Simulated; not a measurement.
# SmO6MoBa2, a composed functional: a self-consistent calculation at fixed positions

Program: an electronic-structure code (development build), plane waves with its own PAW datasets. The cell is strained, with displaced atoms. It was generated, and needn't be a real material.

## Input

Lengths are in Å, energies in eV and positions fractional. Keys for the starting density, mixing and convergence are left out.

```yaml
crystal:
  lattice:
    - [-0.009222, 6.040435, 0.013157]
    - [6.016336, -0.009222, -0.136923]
    - [3.100717, 3.00627, -4.249991]
  atoms:
    - { symbol: Sm, position: [0.492856, 0.495176, 0.011729] }
    - { symbol: O, position: [0.223092, 0.214071, 0.540932] }
    - { symbol: O, position: [0.771364, 0.773579, 0.450928] }
    - { symbol: Mo, position: [0.995792, 0.993533, 0.02969] }
    - { symbol: Ba, position: [0.730834, 0.251783, 0.511827] }
    - { symbol: Ba, position: [0.253623, 0.766386, 0.483311] }
    - { symbol: O, position: [0.230719, 0.233783, 0.01677] }
    - { symbol: O, position: [0.233203, 0.761894, 0.001769] }
    - { symbol: O, position: [0.771756, 0.769687, 0.996564] }
    - { symbol: O, position: [0.770687, 0.257662, 0.989854] }
kpoints:
  mp_grid: { grid: [4, 4, 4], shift: [0.0, 0.0, 0.0] }
magnetization:
  spin_polarized: false
scf:
  occupations: { method: fermi_dirac }
  lower_state_search: "off"
hamiltonian:
  pseudopotentials: { kind: paw }
  xc:
    exchange: { pbe: { weight: 1.0, kappa: 1.021, mu: 0.1627 } }
    correlation: pbe
basis:
  ecutwfc: 420
```

## Result

- Free energy: -28278.3907 eV per cell, -2827.8391 eV per atom (its zero depends on the PAW datasets)
- Energy extrapolated to zero smearing: -28277.9926 eV per cell
- Valence electrons: 86
- k-points at the start of the run: 36
- Spin: not polarised

Electrons near each atom are the smooth valence density's integral over a sphere (radii in Å: Sm 1.40, O 0.95, Mo 1.40, Ba 1.40). The spheres may overlap, only waves up to 11 Å⁻¹ are summed, and the values aren't ionic charges.

| Atom | Electrons |
|---|---|
| Sm 1 | 14.04 |
| O 2 | 5.66 |
| O 3 | 5.79 |
| Mo 4 | 13.51 |
| Ba 5 | 7.35 |
| Ba 6 | 7.36 |
| O 7 | 5.69 |
| O 8 | 5.66 |
| O 9 | 5.64 |
| O 10 | 5.65 |

Long-wave Fourier components of the smooth valence density, as its integral over the cell times exp(-iG·r), in electrons:

| h k l | d, Å | Re | Im |
|---|---|---|---|
| 0 1 1 | 4.992 | 1.06 | -0.93 |
| 1 0 0 | 4.908 | 1.93 | -0.35 |
| 1 0 1 | 4.888 | 1.12 | -1.18 |
| 0 1 0 | 4.780 | 2.43 | 0.03 |
| 1 -1 0 | 4.267 | 20.8 | -1.89 |
| 1 1 1 | 4.255 | 20.7 | -0.24 |
| 0 0 1 | 4.185 | 21.0 | -3.24 |
| 1 -1 -1 | 3.042 | 14.5 | 3.35 |
| 1 1 2 | 3.029 | 14.2 | -2.99 |
| 2 0 1 | 3.020 | 14.3 | 0.96 |
| 0 2 1 | 3.006 | 14.1 | 0.79 |
| 1 1 0 | 2.941 | 14.2 | 0.11 |
| 1 -1 1 | 2.936 | 13.8 | -2.24 |
| 1 -2 -1 | 2.597 | -2.09 | 0.23 |

This state isn't known to be the ground state.
